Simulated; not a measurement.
# Ti2Na2N2, B3LYP5: a self-consistent calculation at fixed positions

Program: an electronic-structure code (development build), plane waves with its own PAW datasets. The cell is a known structure type with other elements put in, at an estimated volume. It was generated, and needn't be a real material.

## Input

Lengths are in Å, energies in eV and positions fractional. Keys for the starting density, mixing and convergence are left out.

```yaml
crystal:
  lattice:
    - [1.53831246, 2.66443163, 0.0]
    - [-1.53831246, 2.66443163, 0.0]
    - [0.0, 0.0, 10.06133708]
  atoms:
    - { symbol: Ti, position: [0.0, 0.0, 4.0e-05], spin: 1.0 }
    - { symbol: Ti, position: [0.0, 0.0, 0.50004], spin: 1.0 }
    - { symbol: Na, position: [0.3333, 0.3334, 0.2466], spin: 0.0 }
    - { symbol: Na, position: [0.6666, 0.6667, 0.7466], spin: 0.0 }
    - { symbol: "N", position: [0.6667, 0.6666, 0.098], spin: 0.0 }
    - { symbol: "N", position: [0.3334, 0.3333, 0.598], spin: 0.0 }
kpoints:
  mp_grid: { grid: [4, 4, 1], shift: [0, 0, 0] }
magnetization:
  spin_polarized: true
scf:
  occupations: { method: fermi_dirac }
hamiltonian:
  pseudopotentials: { kind: paw }
  xc: b3lyp5
total_charge: 1
basis:
  ecutwfc: 420
```

## Result

The hybrid ran on the mesh above. Its free energy and density were then corrected to a 7×7×2 mesh, by adding the change that a BLYP run showed between the two meshes.

- Free energy: -8764.7344 eV per cell, -1460.7891 eV per atom (its zero depends on the PAW datasets)
- Valence electrons: 51
- k-points at the start of the run: 7
- Spin: collinear
- Total spin moment of the cell: about 1.0 μB

Electrons near each atom are the smooth valence density's integral over a sphere (radii in Å: Ti 1.40, Na 1.40, N 1.02). The spheres may overlap, only waves up to 11 Å⁻¹ are summed, and the values aren't ionic charges. The spin moments are the program's own, from other spheres that don't overlap.

| Atom | Electrons | Spin moment, μB |
|---|---|---|
| Ti 1 | 11.05 | 0.23 |
| Ti 2 | 11.05 | 0.23 |
| Na 3 | 8.54 | 0.00 |
| Na 4 | 8.54 | 0.00 |
| N 5 | 4.89 | -0.04 |
| N 6 | 4.89 | -0.04 |

Long-wave Fourier components of the smooth valence density, as its integral over the cell times exp(-iG·r), in electrons:

| h k l | d, Å | Re | Im |
|---|---|---|---|
| 0 0 2 | 5.031 | 6.58 | -9.17 |
| 0 1 0 | 2.664 | 3.36 | 0.00 |
| 1 0 0 | 2.664 | 3.36 | 0.00 |
| 1 1 0 | 2.664 | 3.38 | 0.00 |
| 0 1 1 | 2.576 | -7.79 | 4.03 |
| 0 1 -1 | 2.576 | 7.78 | 4.02 |
| 1 0 1 | 2.576 | -7.78 | 4.02 |
| 1 0 -1 | 2.576 | 7.79 | 4.03 |
| 1 1 1 | 2.576 | 7.79 | -4.03 |
| 1 1 -1 | 2.576 | -7.79 | -4.03 |
| 0 0 4 | 2.515 | 20.1 | -2.68 |
| 0 1 2 | 2.355 | 16.6 | 2.69 |
| 0 1 -2 | 2.355 | 16.6 | -2.70 |
| 1 0 2 | 2.355 | 16.6 | 2.70 |

This state isn't known to be the ground state. A hybrid can settle in a wrong state on a partly filled d or f shell, so these values are doubtful.
